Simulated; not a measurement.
# ZnSc, PBE0: a self-consistent calculation at fixed positions

Program: an electronic-structure code (development build), plane waves with its own PAW datasets. The cell is strained, with displaced atoms. It was generated, and needn't be a real material.

## Input

Lengths are in Å, energies in eV and positions fractional. Keys for the starting density, mixing and convergence are left out.

```yaml
crystal:
  lattice:
    - [3.350267, 0.003926, -0.001394]
    - [0.003926, 3.344518, 0.003233]
    - [-0.001394, 0.003233, 3.350432]
  atoms:
    - { symbol: Zn, position: [0.472408, 0.60115, 0.573874] }
    - { symbol: Sc, position: [0.018282, 0.975862, 0.932688] }
kpoints:
  mp_grid: { grid: [3, 4, 3], shift: [0, 0, 0] }
magnetization:
  spin_polarized: false
scf:
  occupations: { method: fermi_dirac }
hamiltonian:
  pseudopotentials: { kind: paw }
  xc: pbe0
basis:
  ecutwfc: 420
```

## Result

The hybrid ran on the mesh above. Its free energy and density were then corrected to a 5×5×5 mesh, by adding the change that a PBE run showed between the two meshes.

- Free energy: -5454.8723 eV per cell, -2727.4361 eV per atom (its zero depends on the PAW datasets)
- Valence electrons: 23
- k-points at the start of the run: 19
- Spin: not polarised

Electrons near each atom are the smooth valence density's integral over a sphere (radii in Å: Zn 1.40, Sc 1.40). The spheres may overlap, only waves up to 11 Å⁻¹ are summed, and the values aren't ionic charges.

| Atom | Electrons |
|---|---|
| Zn 1 | 11.52 |
| Sc 2 | 9.59 |

Long-wave Fourier components of the smooth valence density, as its integral over the cell times exp(-iG·r), in electrons:

| h k l | d, Å | Re | Im |
|---|---|---|---|
| 0 0 1 | 3.350 | -1.83 | 6.89 |
| 1 0 0 | 3.350 | -2.06 | -2.35 |
| 0 1 0 | 3.345 | -0.49 | 6.43 |
| 1 0 -1 | 2.370 | 10.0 | 1.80 |
| 1 1 0 | 2.370 | 11.4 | -3.05 |
| 0 1 1 | 2.369 | 7.40 | -3.80 |
| 1 0 1 | 2.368 | 11.6 | -0.58 |
| 0 1 -1 | 2.365 | 11.9 | -2.56 |
| 1 -1 0 | 2.364 | 9.72 | 3.95 |
| 1 1 1 | 1.935 | -0.11 | 6.65 |
| 1 1 -1 | 1.934 | -2.49 | -1.50 |
| 1 -1 -1 | 1.933 | 1.33 | -8.34 |
| 1 -1 1 | 1.930 | -1.89 | -1.46 |
| 0 0 2 | 1.675 | 5.27 | -2.07 |

This state isn't known to be the ground state.
